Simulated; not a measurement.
# Rh8Pr4, PBE +U: a self-consistent calculation at fixed positions

Program: an electronic-structure code (development build), plane waves with its own PAW datasets. The cell is a known structure type with other elements put in, at an estimated volume. It was generated, and needn't be a real material.

## Input

Lengths are in Å, energies in eV and positions fractional. Keys for the starting density, mixing and convergence are left out.

```yaml
crystal:
  lattice:
    - [0.0, 7.36260096, 7.36260096]
    - [3.68130048, 0.0, 3.68130048]
    - [3.68130048, 3.68130048, 0.0]
  atoms:
    - { symbol: Rh, position: [0.3125, 0.625, 0.625] }
    - { symbol: Rh, position: [0.8125, 0.625, 0.625] }
    - { symbol: Rh, position: [0.0625, 0.625, 0.625] }
    - { symbol: Rh, position: [0.5625, 0.625, 0.625] }
    - { symbol: Rh, position: [0.3125, 0.625, 0.125] }
    - { symbol: Rh, position: [0.8125, 0.625, 0.125] }
    - { symbol: Rh, position: [0.3125, 0.125, 0.625] }
    - { symbol: Rh, position: [0.8125, 0.125, 0.625] }
    - { symbol: Pr, position: [0.0, 0.0, 0.0] }
    - { symbol: Pr, position: [0.5, 0.0, 0.0] }
    - { symbol: Pr, position: [0.125, 0.25, 0.25] }
    - { symbol: Pr, position: [0.625, 0.25, 0.25] }
kpoints:
  mp_grid: { grid: [2, 4, 4], shift: [0.0, 0.0, 0.0] }
magnetization:
  spin_polarized: true
scf:
  occupations: { method: gaussian, width: 0.0452 }
hamiltonian:
  pseudopotentials: { kind: paw }
  xc: pbe
  hubbard:
    projectors: all-electron-ortho-atomic
    sites: [{ species: Pr, l: f, u: 5.94, j: 0.74 }]
basis:
  ecutwfc: 420
```

## Result

- Free energy: -78965.8132 eV per cell, -6580.4844 eV per atom (its zero depends on the PAW datasets)
- Energy extrapolated to zero smearing: -78965.8094 eV per cell
- Valence electrons: 188
- k-points at the start of the run: 20 (the crystal's symmetry wasn't imposed)
- Spin: collinear
- Total spin moment of the cell: about 7.9 μB

Electrons near each atom are the smooth valence density's integral over a sphere (radii in Å: Rh 1.40, Pr 1.40). The spheres may overlap, only waves up to 11 Å⁻¹ are summed, and the values aren't ionic charges. The spin moments are the program's own, from other spheres that don't overlap.

| Atom | Electrons | Spin moment, μB |
|---|---|---|
| Rh 1 | 16.61 | -0.05 |
| Rh 2 | 16.61 | -0.05 |
| Rh 3 | 16.61 | -0.05 |
| Rh 4 | 16.61 | -0.05 |
| Rh 5 | 16.60 | -0.06 |
| Rh 6 | 16.60 | -0.06 |
| Rh 7 | 16.60 | -0.06 |
| Rh 8 | 16.60 | -0.06 |
| Pr 9 | 10.66 | 2.01 |
| Pr 10 | 10.66 | 2.01 |
| Pr 11 | 10.66 | 2.01 |
| Pr 12 | 10.66 | 2.01 |

Long-wave Fourier components of the smooth valence density, as its integral over the cell times exp(-iG·r), in electrons:

| h k l | d, Å | Re | Im |
|---|---|---|---|
| 0 1 0 | 4.251 | -21.3 | 21.3 |
| 2 0 0 | 4.251 | -21.3 | 21.3 |
| 2 1 1 | 4.251 | -21.3 | -21.3 |
| 0 0 1 | 4.251 | -21.3 | 21.3 |
| 2 -1 0 | 2.603 | 17.6 | 0.01 |
| 0 1 -1 | 2.603 | 17.6 | -0.02 |
| 2 0 -1 | 2.603 | 17.6 | -0.01 |
| 2 2 1 | 2.603 | 17.6 | -0.01 |
| 4 1 1 | 2.603 | 17.5 | 0.00 |
| 2 1 2 | 2.603 | 17.6 | 0.01 |
| 0 2 1 | 2.220 | 28.3 | 28.4 |
| 2 1 -1 | 2.220 | 28.4 | -28.3 |
| 2 2 0 | 2.220 | 28.3 | 28.4 |
| 2 -1 1 | 2.220 | 28.3 | -28.4 |

This state isn't known to be the ground state. An open f shell has many self-consistent states, and a run often ends in a higher one.
